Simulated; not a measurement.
# AuAg3F3As4Nd2, a composed functional: a self-consistent calculation at fixed positions

Program: an electronic-structure code (development build), plane waves with its own PAW datasets. The cell is a stack of two films. It was generated, and needn't be a real material.

## Input

Lengths are in Å, energies in eV and positions fractional. Keys for the starting density, mixing and convergence are left out.

```yaml
crystal:
  lattice:
    - [3.956702, -0.029043, 0.007273]
    - [-0.029187, 3.973345, -0.02005]
    - [0.027385, -0.075128, 14.75808]
  atoms:
    - { symbol: Au, position: [0.748029, 0.99635, 0.184529] }
    - { symbol: Ag, position: [0.285949, 0.537027, 0.064072] }
    - { symbol: F, position: [0.771839, 0.517919, 0.201235] }
    - { symbol: F, position: [0.771286, 0.992659, 0.060455] }
    - { symbol: F, position: [0.264746, 0.059624, 0.1974] }
    - { symbol: As, position: [0.946881, 0.723156, 0.318259] }
    - { symbol: As, position: [0.483155, 0.231089, 0.789666] }
    - { symbol: Ag, position: [0.898379, 0.193188, 0.915789] }
    - { symbol: Ag, position: [0.452239, 0.710771, 0.902714] }
    - { symbol: Nd, position: [0.959347, 0.731784, 0.71372] }
    - { symbol: Nd, position: [0.449057, 0.249342, 0.394979] }
    - { symbol: As, position: [0.91521, 0.211204, 0.548751] }
    - { symbol: As, position: [0.392447, 0.748329, 0.563321] }
kpoints:
  mp_grid: { grid: [5, 5, 2], shift: [0.0, 0.0, 0.5] }
magnetization:
  spin_polarized: false
scf:
  occupations: { method: methfessel_paxton, width: 0.0171 }
  lower_state_search: "off"
hamiltonian:
  pseudopotentials: { kind: paw }
  xc:
    exchange: { pbe: { weight: 1.0, kappa: 0.83, mu: 0.1353 } }
    correlation: pbesol
basis:
  ecutwfc: 420
```

## Result

- Free energy: -71799.1051 eV per cell, -5523.0081 eV per atom (its zero depends on the PAW datasets)
- Energy extrapolated to zero smearing: -71799.1046 eV per cell
- Valence electrons: 185
- k-points at the start of the run: 25
- Spin: not polarised

Electrons near each atom are the smooth valence density's integral over a sphere (radii in Å: Au 1.40, Ag 1.40, F 0.96, As 1.40, Nd 1.40). The spheres may overlap, only waves up to 11 Å⁻¹ are summed, and the values aren't ionic charges.

| Atom | Electrons |
|---|---|
| Au 1 | 18.82 |
| Ag 2 | 17.91 |
| F 3 | 6.82 |
| F 4 | 6.79 |
| F 5 | 6.78 |
| As 6 | 14.27 |
| As 7 | 14.25 |
| Ag 8 | 18.13 |
| Ag 9 | 18.25 |
| Nd 10 | 11.59 |
| Nd 11 | 11.55 |
| As 12 | 14.00 |
| As 13 | 14.03 |

Long-wave Fourier components of the smooth valence density, as its integral over the cell times exp(-iG·r), in electrons:

| h k l | d, Å | Re | Im |
|---|---|---|---|
| 0 0 1 | 14.757 | 22.9 | -4.04 |
| 0 0 2 | 7.379 | 1.16 | -0.41 |
| 0 0 3 | 4.919 | -19.3 | 22.1 |
| 0 1 0 | 3.973 | 8.13 | 3.19 |
| 1 0 0 | 3.956 | -4.16 | 10.7 |
| 0 1 -1 | 3.846 | -7.78 | 5.62 |
| 0 1 1 | 3.827 | 4.34 | -5.55 |
| 1 0 1 | 3.825 | 1.71 | -7.30 |
| 1 0 -1 | 3.818 | -16.9 | 12.4 |
| 0 0 4 | 3.689 | -10.2 | -6.27 |
| 0 1 -2 | 3.513 | -19.8 | -1.17 |
| 1 0 2 | 3.492 | -5.31 | -23.7 |
| 0 1 2 | 3.483 | 0.46 | -10.3 |
| 1 0 -2 | 3.482 | -4.13 | -7.43 |

This state isn't known to be the ground state.
